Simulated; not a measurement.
# HoS2Na, PBE +U with spin-orbit coupling: a self-consistent calculation at fixed positions

Program: an electronic-structure code (development build), plane waves with its own PAW datasets. The cell is a known structure type with other elements put in, at an estimated volume. It was generated, and needn't be a real material.

## Input

Lengths are in Å, energies in eV and positions fractional. Keys for the starting density, mixing and convergence are left out.

```yaml
crystal:
  lattice:
    - [1.74886, 3.029114, 0.0]
    - [-1.74886, 3.029114, 0.0]
    - [0.0, -2.019406, 7.32438]
  atoms:
    - { symbol: Ho, position: [0.0, 0.0, 0.0], spin: 4, spin_axis: [0.5, 0.86603, 0.0] }
    - { symbol: S, position: [0.61, 0.61, 0.83] }
    - { symbol: Na, position: [0.83, 0.83, 0.49] }
    - { symbol: S, position: [0.4, 0.4, 0.2] }
kpoints:
  mp_grid: { grid: [6, 6, 3], shift: [0.5, 0.5, 0.5] }
magnetization:
  noncollinear: true
  spin_orbit: true
scf:
  occupations: { method: fermi_dirac, width: 0.1261 }
hamiltonian:
  pseudopotentials: { kind: paw_fr }
  xc: pbe
  hubbard:
    projectors: all-electron-ortho-atomic
    sites: [{ species: Ho, l: f, u_eff: 2.26 }]
basis:
  ecutwfc: 420
```

## Result

- Free energy: -14626.9956 eV per cell, -3656.7489 eV per atom (its zero depends on the PAW datasets)
- Energy extrapolated to zero smearing: -14626.9944 eV per cell
- Valence electrons: 42
- k-points at the start of the run: 108
- Spin: spinor wavefunctions
- Total spin moment of the cell: about (-0.3, 3.7, -0.9) μB

Electrons near each atom are the smooth valence density's integral over a sphere (radii in Å: Ho 1.40, S 1.32, Na 1.40). The spheres may overlap, only waves up to 11 Å⁻¹ are summed, and the values aren't ionic charges. The spin moments are the program's own, under a smooth weight round each atom that overlaps its neighbours', so an atom can show some of a neighbour's spin and they needn't add up to the total.

| Atom | Electrons | Spin moment (x, y, z), μB |
|---|---|---|
| Ho 1 | 19.52 | -0.27, 3.47, -0.81 |
| S 2 | 5.77 | -0.01, 0.06, -0.01 |
| Na 3 | 8.22 | 0.00, 0.00, 0.00 |
| S 4 | 5.62 | 0.00, 0.04, -0.01 |

Eigenvalues of the Hubbard occupation matrices (spin and orbital together):

- Ho 1 4f: 0.00 0.04 0.05 0.06 0.99 0.99 0.99 1.00 1.00 1.00 1.00 1.00 1.00 1.00

Long-wave Fourier components of the smooth valence density, as the integral over the cell of the density times exp(-iG·r), in electrons:

| h k l | d, Å | Re | Im |
|---|---|---|---|
| 0 0 1 | 7.324 | 15.1 | -0.96 |
| 0 0 2 | 3.662 | 17.4 | 1.87 |
| 0 1 0 | 3.001 | 12.4 | 6.00 |
| 1 0 0 | 3.001 | 12.4 | 6.00 |
| 1 1 -1 | 3.001 | 12.4 | -6.00 |
| 1 1 0 | 2.920 | 11.0 | 5.48 |
| 0 1 -1 | 2.920 | 11.0 | -5.48 |
| 1 0 -1 | 2.920 | 11.0 | -5.48 |
| 0 1 1 | 2.653 | 5.93 | -5.25 |
| 1 0 1 | 2.653 | 5.93 | -5.25 |
| 1 1 -2 | 2.653 | 5.93 | 5.25 |
| 1 1 1 | 2.494 | 18.8 | -5.55 |
| 0 1 -2 | 2.494 | 18.8 | 5.55 |
| 1 0 -2 | 2.494 | 18.8 | 5.55 |

This state isn't known to be the ground state. An open f shell has many self-consistent states, and a run often ends in a higher one.
